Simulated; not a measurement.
# Ga2SiMn3Nd3, r2SCAN: a self-consistent calculation at fixed positions

Program: an electronic-structure code (development build), plane waves with its own PAW datasets. The cell is a known structure type with other elements put in, at an estimated volume. It was generated, and needn't be a real material.

## Input

Lengths are in Å, energies in eV and positions fractional. Keys for the starting density, mixing and convergence are left out.

```yaml
crystal:
  lattice:
    - [7.13049301, 0.0, 0.0]
    - [-3.5652465, 6.17519321, 0.0]
    - [0.0, 0.0, 4.35320278]
  atoms:
    - { symbol: Ga, position: [0.3333, 0.6667, 0.0] }
    - { symbol: Ga, position: [0.6667, 0.3333, 0.0] }
    - { symbol: Si, position: [0.0, 0.0, 0.5] }
    - { symbol: Mn, position: [0.257, 0.0, 0.0] }
    - { symbol: Mn, position: [0.743, 0.743, 0.0] }
    - { symbol: Mn, position: [0.0, 0.257, 0.0] }
    - { symbol: Nd, position: [0.563, 0.0, 0.5] }
    - { symbol: Nd, position: [0.437, 0.437, 0.5] }
    - { symbol: Nd, position: [0.0, 0.563, 0.5] }
kpoints:
  mp_grid: { grid: [3, 3, 4], shift: [0.0, 0.0, 0.0] }
magnetization:
  spin_polarized: false
scf:
  occupations: { method: gaussian, width: 0.0801 }
  lower_state_search: standard
hamiltonian:
  pseudopotentials: { kind: paw }
  xc: r2scan
basis:
  ecutwfc: 500
```

## Result

- Free energy: -41955.0818 eV per cell, -4661.6758 eV per atom (its zero depends on the PAW datasets)
- Energy extrapolated to zero smearing: -41955.0068 eV per cell
- Valence electrons: 117
- k-points at the start of the run: 19 (the crystal's symmetry wasn't imposed)
- Spin: not polarised

Electrons near each atom are the smooth valence density's integral over a sphere (radii in Å: Ga 1.40, Si 1.40, Mn 1.40, Nd 1.40). The spheres may overlap, only waves up to 11 Å⁻¹ are summed, and the values aren't ionic charges.

| Atom | Electrons |
|---|---|
| Ga 1 | 12.25 |
| Ga 2 | 12.25 |
| Si 3 | 3.06 |
| Mn 4 | 14.14 |
| Mn 5 | 14.14 |
| Mn 6 | 14.14 |
| Nd 7 | 11.53 |
| Nd 8 | 11.53 |
| Nd 9 | 11.53 |

Long-wave Fourier components of the smooth valence density, as its integral over the cell times exp(-iG·r), in electrons:

| h k l | d, Å | Re | Im |
|---|---|---|---|
| 0 1 0 | 6.175 | -5.99 | 0.00 |
| 1 0 0 | 6.175 | -5.99 | 0.00 |
| 1 -1 0 | 6.175 | -6.01 | 0.00 |
| 0 0 1 | 4.353 | 28.7 | 0.00 |
| 1 1 0 | 3.565 | 0.02 | -12.2 |
| 1 -2 0 | 3.565 | 0.02 | -12.2 |
| 2 -1 0 | 3.565 | 0.02 | 12.2 |
| 0 1 1 | 3.558 | 5.45 | 0.00 |
| 0 1 -1 | 3.558 | 5.45 | 0.00 |
| 1 0 1 | 3.558 | 5.45 | 0.00 |
| 1 0 -1 | 3.558 | 5.45 | 0.00 |
| 1 -1 1 | 3.558 | 5.44 | 0.00 |
| 1 -1 -1 | 3.558 | 5.44 | 0.00 |
| 0 2 0 | 3.088 | -2.37 | 0.00 |

This state isn't known to be the ground state.
